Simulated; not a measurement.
# Co2Y2, PBE: a self-consistent calculation at fixed positions

Program: an electronic-structure code (development build), plane waves with its own PAW datasets. The cell is a known structure type with other elements put in, at an estimated volume, with no exact symmetry. It was generated, and needn't be a real material.

## Input

Lengths are in Å, energies in eV and positions fractional. Keys for the starting density, mixing and convergence are left out.

```yaml
crystal:
  lattice:
    - [3.572752, -0.028306, 0.018793]
    - [-0.056612, 7.114572, 0.066244]
    - [0.018793, 0.033122, 3.426294]
  atoms:
    - { symbol: Co, position: [0.00195, 0.4884705, 0.064943], spin: 2.2, spin_axis: [0.70882, 0.43146, -0.55805] }
    - { symbol: "Y", position: [0.534872, 0.247727, 0.479322] }
    - { symbol: Co, position: [0.00195, 0.9884705, 0.064943], spin: 2.2, spin_axis: [-0.79982, 0.52693, 0.28747] }
    - { symbol: "Y", position: [0.534872, 0.747727, 0.479322] }
kpoints:
  mp_grid: { grid: [5, 3, 5], shift: [0.5, 0.0, 0.0] }
magnetization:
  noncollinear: true
  spin_orbit: false
scf:
  occupations: { method: gaussian, width: 0.2314 }
hamiltonian:
  pseudopotentials: { kind: paw }
  xc: pbe
basis:
  ecutwfc: 420
```

## Result

The moments were held by a constraint that the input above leaves out: spin_locking {"lock_directions": true}.

- Free energy: -17949.5384 eV per cell, -4487.3846 eV per atom (its zero depends on the PAW datasets)
- Energy extrapolated to zero smearing: -17949.5065 eV per cell
- Valence electrons: 56
- k-points at the start of the run: 38
- Spin: spinor wavefunctions
- Total spin moment of the cell: about (-0.1, 0.5, -0.1) μB

Electrons near each atom are the smooth valence density's integral over a sphere (radii in Å: Co 1.39, Y 1.40). The spheres may overlap, only waves up to 11 Å⁻¹ are summed, and the values aren't ionic charges. The spin moments are the program's own, under a smooth weight round each atom that overlaps its neighbours', so an atom can show some of a neighbour's spin and they needn't add up to the total.

| Atom | Electrons | Spin moment (x, y, z), μB |
|---|---|---|
| Co 1 | 16.33 | 0.71, 0.44, -0.56 |
| Y 2 | 8.93 | 0.00, -0.08, 0.03 |
| Co 3 | 16.33 | -0.80, 0.53, 0.29 |
| Y 4 | 8.93 | 0.02, -0.08, 0.02 |

Long-wave Fourier components of the smooth valence density, as its integral over the cell times exp(-iG·r), in electrons:

| h k l | d, Å | Re | Im |
|---|---|---|---|
| 1 0 0 | 3.572 | 15.1 | 2.44 |
| 0 2 0 | 3.557 | 14.5 | 3.62 |
| 0 0 1 | 3.426 | 12.7 | -12.3 |
| 1 -2 0 | 2.541 | 30.7 | -5.64 |
| 1 2 0 | 2.500 | 30.5 | 1.47 |
| 0 2 1 | 2.491 | 29.9 | -4.59 |
| 1 0 1 | 2.486 | 28.8 | -9.93 |
| 1 0 -1 | 2.459 | 28.2 | 5.91 |
| 0 2 -1 | 2.444 | 26.9 | 10.9 |
| 1 -2 -1 | 2.046 | 13.2 | 7.05 |
| 1 2 1 | 2.040 | 12.7 | -4.91 |
| 1 -2 1 | 2.035 | 10.4 | -9.65 |
| 1 2 -1 | 2.000 | 10.8 | 11.6 |
| 2 0 0 | 1.786 | 21.2 | -2.26 |
